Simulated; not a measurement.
# Tl3Pd3Ag3, a composed functional +U: a self-consistent calculation at fixed positions

Program: an electronic-structure code (development build), plane waves with its own PAW datasets. The cell is a known structure type with other elements put in, at an estimated volume. It was generated, and needn't be a real material.

## Input

Lengths are in Å, energies in eV and positions fractional. Keys for the starting density, mixing and convergence are left out.

```yaml
crystal:
  lattice:
    - [3.757989, 6.509024, 0.0]
    - [-3.757989, 6.509024, 0.0]
    - [0.0, 0.0, 4.049503]
  atoms:
    - { symbol: Tl, position: [0.3333, 0.3334, 0.0] }
    - { symbol: Tl, position: [0.6667, 0.6666, 0.0] }
    - { symbol: Tl, position: [0.0, 0.0, 0.5] }
    - { symbol: Pd, position: [0.2589, 0.7411, 0.0] }
    - { symbol: Pd, position: [0.7411, 0.0, 0.0] }
    - { symbol: Pd, position: [0.0, 0.2589, 0.0] }
    - { symbol: Ag, position: [0.5914, 0.4086, 0.5] }
    - { symbol: Ag, position: [0.4086, 0.0, 0.5] }
    - { symbol: Ag, position: [0.0, 0.5914, 0.5] }
kpoints:
  mp_grid: { grid: [3, 3, 5], shift: [0.0, 0.0, 0.5] }
magnetization:
  spin_polarized: false
scf:
  occupations: { method: fermi_dirac }
  lower_state_search: "off"
hamiltonian:
  pseudopotentials: { kind: paw }
  xc:
    exchange: { pbe: { weight: 1.0, kappa: 1.141, mu: 0.2732 } }
    correlation: lyp
  hubbard:
    projectors: all-electron-ortho-atomic
    sites: [{ species: Pd, l: d, u_eff: 2.39 }]
basis:
  ecutwfc: 420
```

## Result

- Free energy: -78542.9241 eV per cell, -8726.9916 eV per atom (its zero depends on the PAW datasets)
- Energy extrapolated to zero smearing: -78542.8753 eV per cell
- Valence electrons: 150
- k-points at the start of the run: 12
- Spin: not polarised

Electrons near each atom are the smooth valence density's integral over a sphere (radii in Å: Tl 1.40, Pd 1.40, Ag 1.40). The spheres may overlap, only waves up to 11 Å⁻¹ are summed, and the values aren't ionic charges.

| Atom | Electrons |
|---|---|
| Tl 1 | 11.33 |
| Tl 2 | 11.33 |
| Tl 3 | 11.37 |
| Pd 4 | 17.22 |
| Pd 5 | 17.22 |
| Pd 6 | 17.22 |
| Ag 7 | 17.92 |
| Ag 8 | 17.92 |
| Ag 9 | 17.92 |

Eigenvalues of the Hubbard occupation matrices (for one spin):

- Pd 4 4d: 0.93 0.95 0.97 0.97 0.97
- Pd 5 4d: 0.93 0.95 0.97 0.97 0.97
- Pd 6 4d: 0.93 0.95 0.97 0.97 0.97

Long-wave Fourier components of the smooth valence density, as its integral over the cell times exp(-iG·r), in electrons:

| h k l | d, Å | Re | Im |
|---|---|---|---|
| 0 1 0 | 6.509 | 2.80 | 0.00 |
| 1 0 0 | 6.509 | 2.81 | 0.00 |
| 1 1 0 | 6.509 | 2.81 | 0.00 |
| 0 0 1 | 4.050 | 6.33 | 0.00 |
| 1 2 0 | 3.758 | -8.09 | -0.24 |
| 1 -1 0 | 3.758 | -8.09 | -0.24 |
| 2 1 0 | 3.758 | -8.09 | 0.24 |
| 0 1 1 | 3.438 | 5.08 | 0.00 |
| 0 1 -1 | 3.438 | 5.08 | 0.00 |
| 1 0 1 | 3.438 | 5.09 | 0.00 |
| 1 0 -1 | 3.438 | 5.09 | 0.00 |
| 1 1 1 | 3.438 | 5.09 | 0.00 |
| 1 1 -1 | 3.438 | 5.09 | 0.00 |
| 0 2 0 | 3.255 | 12.0 | 0.00 |

This state isn't known to be the ground state.
